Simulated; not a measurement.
# C2Y4, revPBE: a self-consistent calculation at fixed positions

Program: an electronic-structure code (development build), plane waves with its own PAW datasets. The cell is disordered. It was generated, and needn't be a real material.

## Input

Lengths are in Å, energies in eV and positions fractional. Keys for the starting density, mixing and convergence are left out.

```yaml
crystal:
  lattice:
    - [5.535594, -0.588743, -0.158728]
    - [-0.390204, 5.153667, 0.631786]
    - [-0.105054, -0.823551, 5.338198]
  atoms:
    - { symbol: C, position: [0.700589, 0.158693, 0.795903] }
    - { symbol: C, position: [0.315821, 0.372235, 0.221894] }
    - { symbol: "Y", position: [0.16623, 0.280628, 0.684598] }
    - { symbol: "Y", position: [0.698664, 0.148925, 0.281451] }
    - { symbol: "Y", position: [0.175789, 0.795318, 0.065626] }
    - { symbol: "Y", position: [0.707795, 0.663074, 0.662149] }
kpoints:
  mp_grid: { grid: [4, 4, 4], shift: [0.5, 0.0, 0.0] }
magnetization:
  spin_polarized: false
scf:
  occupations: { method: fermi_dirac }
  lower_state_search: "off"
hamiltonian:
  pseudopotentials: { kind: paw }
  xc: revpbe
basis:
  ecutwfc: 420
```

## Result

- Free energy: -15914.5543 eV per cell, -2652.4257 eV per atom (its zero depends on the PAW datasets)
- Energy extrapolated to zero smearing: -15914.4656 eV per cell
- Valence electrons: 52
- k-points at the start of the run: 32
- Spin: not polarised

Electrons near each atom are the smooth valence density's integral over a sphere (radii in Å: C 1.06, Y 1.40). The spheres may overlap, only waves up to 11 Å⁻¹ are summed, and the values aren't ionic charges.

| Atom | Electrons |
|---|---|
| C 1 | 3.37 |
| C 2 | 3.31 |
| Y 3 | 8.83 |
| Y 4 | 8.84 |
| Y 5 | 8.81 |
| Y 6 | 8.84 |

Long-wave Fourier components of the smooth valence density, as its integral over the cell times exp(-iG·r), in electrons:

| h k l | d, Å | Re | Im |
|---|---|---|---|
| 1 0 0 | 5.472 | 0.71 | 1.45 |
| 0 0 1 | 5.396 | -0.13 | 3.14 |
| 0 1 0 | 5.116 | 0.74 | -5.14 |
| 1 -1 0 | 4.135 | 0.07 | 1.94 |
| 1 0 -1 | 3.916 | 4.07 | -10.3 |
| 0 1 -1 | 3.781 | 4.50 | 10.3 |
| 1 0 1 | 3.772 | 0.25 | -4.42 |
| 0 1 1 | 3.648 | 1.91 | 0.34 |
| 1 1 0 | 3.435 | 0.31 | 4.54 |
| 1 -1 1 | 3.283 | -9.41 | 6.57 |
| 1 -1 -1 | 3.281 | -5.91 | -14.9 |
| 1 1 -1 | 2.962 | -1.55 | 13.6 |
| 1 1 1 | 2.837 | 16.7 | -6.23 |
| 2 0 0 | 2.736 | -16.0 | -12.6 |

This state isn't known to be the ground state.
